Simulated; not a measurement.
# Fe2C2O6, PBE +U: a self-consistent calculation at fixed positions

Program: an electronic-structure code (development build), plane waves with its own PAW datasets. The cell matches entry 9015606 of the Crystallography Open Database, at 0.972 times its volume per atom.

## Input

Lengths are in Å, energies in eV and positions fractional. Keys for the starting density, mixing and convergence are left out.

```yaml
crystal:
  lattice:
    - [2.1571392, 1.24542469, 4.15742887]
    - [-2.1571392, 1.24542469, 4.15742887]
    - [0.0, -2.49084938, 4.15742887]
  atoms:
    - { symbol: Fe, position: [0.0, 0.0, 0.0] }
    - { symbol: Fe, position: [0.5, 0.5, 0.5] }
    - { symbol: C, position: [0.25, 0.25, 0.25] }
    - { symbol: C, position: [0.75, 0.75, 0.75] }
    - { symbol: O, position: [0.539, 0.961, 0.25] }
    - { symbol: O, position: [0.25, 0.539, 0.961] }
    - { symbol: O, position: [0.961, 0.25, 0.539] }
    - { symbol: O, position: [0.461, 0.039, 0.75] }
    - { symbol: O, position: [0.75, 0.461, 0.039] }
    - { symbol: O, position: [0.039, 0.75, 0.461] }
kpoints:
  mp_grid: { grid: [5, 5, 5], shift: [0.5, 0.5, 0.5] }
magnetization:
  spin_polarized: true
scf:
  occupations: { method: fermi_dirac }
hamiltonian:
  pseudopotentials: { kind: paw }
  xc: pbe
  hubbard:
    projectors: all-electron-ortho-atomic
    sites:
      - { species: Fe, l: d, u_eff: 2.36 }
      - { species: O, l: p, u_eff: 5.05 }
basis:
  ecutwfc: 420
```

## Result

- Free energy: -12844.8359 eV per cell, -1284.4836 eV per atom (its zero depends on the PAW datasets)
- Energy extrapolated to zero smearing: -12844.8358 eV per cell
- Valence electrons: 76
- k-points at the start of the run: 19
- Spin: collinear, with every site's spin moment under 0.01 μB

Electrons near each atom are the smooth valence density's integral over a sphere (radii in Å: Fe 1.40, C 1.06, O 0.95). The spheres may overlap, only waves up to 11 Å⁻¹ are summed, and the values aren't ionic charges.

| Atom | Electrons |
|---|---|
| Fe 1 | 17.67 |
| Fe 2 | 17.67 |
| C 3 | 6.46 |
| C 4 | 6.46 |
| O 5 | 6.23 |
| O 6 | 6.23 |
| O 7 | 6.23 |
| O 8 | 6.23 |
| O 9 | 6.23 |
| O 10 | 6.23 |

Long-wave Fourier components of the smooth valence density, as its integral over the cell times exp(-iG·r), in electrons:

| h k l | d, Å | Re | Im |
|---|---|---|---|
| 1 1 0 | 3.205 | 14.6 | 0.00 |
| 0 1 1 | 3.205 | 14.6 | 0.00 |
| 1 0 1 | 3.205 | 14.6 | 0.00 |
| 1 1 2 | 2.394 | 26.6 | 0.00 |
| 1 2 1 | 2.394 | 26.6 | 0.00 |
| 2 1 1 | 2.394 | 26.6 | 0.00 |
| 0 1 -1 | 2.157 | 11.3 | 0.00 |
| 1 0 -1 | 2.157 | 11.3 | 0.00 |
| 1 -1 0 | 2.157 | 11.3 | 0.00 |
| 2 2 2 | 2.079 | -4.32 | 0.00 |
| 1 2 0 | 1.915 | -14.0 | 0.00 |
| 0 1 2 | 1.915 | -14.0 | 0.00 |
| 0 2 1 | 1.915 | 14.0 | 0.00 |
| 1 0 2 | 1.915 | 14.0 | 0.00 |

This state isn't known to be the ground state.
